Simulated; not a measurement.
# V6Y10, a composed functional: a self-consistent calculation at fixed positions

Program: an electronic-structure code (development build), plane waves with its own PAW datasets. The cell is a known structure type with other elements put in, at an estimated volume. It was generated, and needn't be a real material.

## Input

Lengths are in Å, energies in eV and positions fractional. Keys for the starting density, mixing and convergence are left out.

```yaml
crystal:
  lattice:
    - [8.31718387, 0.0, 0.0]
    - [-4.15859194, 7.20289392, 0.0]
    - [0.0, 0.0, 6.10661765]
  atoms:
    - { symbol: V, position: [0.61, 0.0, 0.25] }
    - { symbol: V, position: [0.61, 0.61, 0.75] }
    - { symbol: V, position: [0.0, 0.61, 0.25] }
    - { symbol: V, position: [0.39, 0.0, 0.75] }
    - { symbol: V, position: [0.39, 0.39, 0.25] }
    - { symbol: V, position: [0.0, 0.39, 0.75] }
    - { symbol: "Y", position: [0.25, 0.0, 0.25] }
    - { symbol: "Y", position: [0.25, 0.25, 0.75] }
    - { symbol: "Y", position: [0.0, 0.25, 0.25] }
    - { symbol: "Y", position: [0.75, 0.0, 0.75] }
    - { symbol: "Y", position: [0.75, 0.75, 0.25] }
    - { symbol: "Y", position: [0.0, 0.75, 0.75] }
    - { symbol: "Y", position: [0.3333, 0.6667, 0.0] }
    - { symbol: "Y", position: [0.6666, 0.3333, 0.5] }
    - { symbol: "Y", position: [0.6667, 0.3333, 0.0] }
    - { symbol: "Y", position: [0.3334, 0.6667, 0.5] }
kpoints:
  mp_grid: { grid: [3, 3, 3], shift: [0.0, 0.0, 0.0] }
magnetization:
  spin_polarized: false
scf:
  occupations: { method: fermi_dirac }
  lower_state_search: "off"
hamiltonian:
  pseudopotentials: { kind: paw }
  xc: { exchange: r2scan, correlation: pbesol }
basis:
  ecutwfc: 500
```

## Result

- Free energy: -56176.8817 eV per cell, -3511.0551 eV per atom (its zero depends on the PAW datasets)
- Energy extrapolated to zero smearing: -56176.3604 eV per cell
- Valence electrons: 188
- k-points at the start of the run: 10
- Spin: not polarised

Electrons near each atom are the smooth valence density's integral over a sphere (radii in Å: V 1.40, Y 1.40). The spheres may overlap, only waves up to 11 Å⁻¹ are summed, and the values aren't ionic charges.

| Atom | Electrons |
|---|---|
| V 1 | 12.07 |
| V 2 | 12.07 |
| V 3 | 12.07 |
| V 4 | 12.07 |
| V 5 | 12.07 |
| V 6 | 12.07 |
| Y 7 | 8.99 |
| Y 8 | 8.99 |
| Y 9 | 8.99 |
| Y 10 | 8.99 |
| Y 11 | 8.99 |
| Y 12 | 8.99 |
| Y 13 | 9.13 |
| Y 14 | 9.13 |
| Y 15 | 9.13 |
| Y 16 | 9.13 |

Long-wave Fourier components of the smooth valence density, as its integral over the cell times exp(-iG·r), in electrons:

| h k l | d, Å | Re | Im |
|---|---|---|---|
| 0 1 0 | 7.203 | -13.0 | 0.00 |
| 1 0 0 | 7.203 | -13.0 | 0.00 |
| 1 -1 0 | 7.203 | -13.0 | 0.00 |
| 1 1 0 | 4.159 | -13.1 | 0.00 |
| 1 -2 0 | 4.159 | -13.1 | 0.00 |
| 2 -1 0 | 4.159 | -13.1 | 0.00 |
| 0 2 0 | 3.601 | 0.23 | 0.00 |
| 2 0 0 | 3.601 | 0.24 | 0.00 |
| 2 -2 0 | 3.601 | 0.24 | 0.00 |
| 1 1 1 | 3.437 | 16.9 | 0.00 |
| 1 1 -1 | 3.437 | -16.9 | 0.00 |
| 1 -2 1 | 3.437 | 16.9 | 0.00 |
| 1 -2 -1 | 3.437 | -16.9 | 0.00 |
| 2 -1 1 | 3.437 | -16.9 | 0.00 |

This state isn't known to be the ground state.
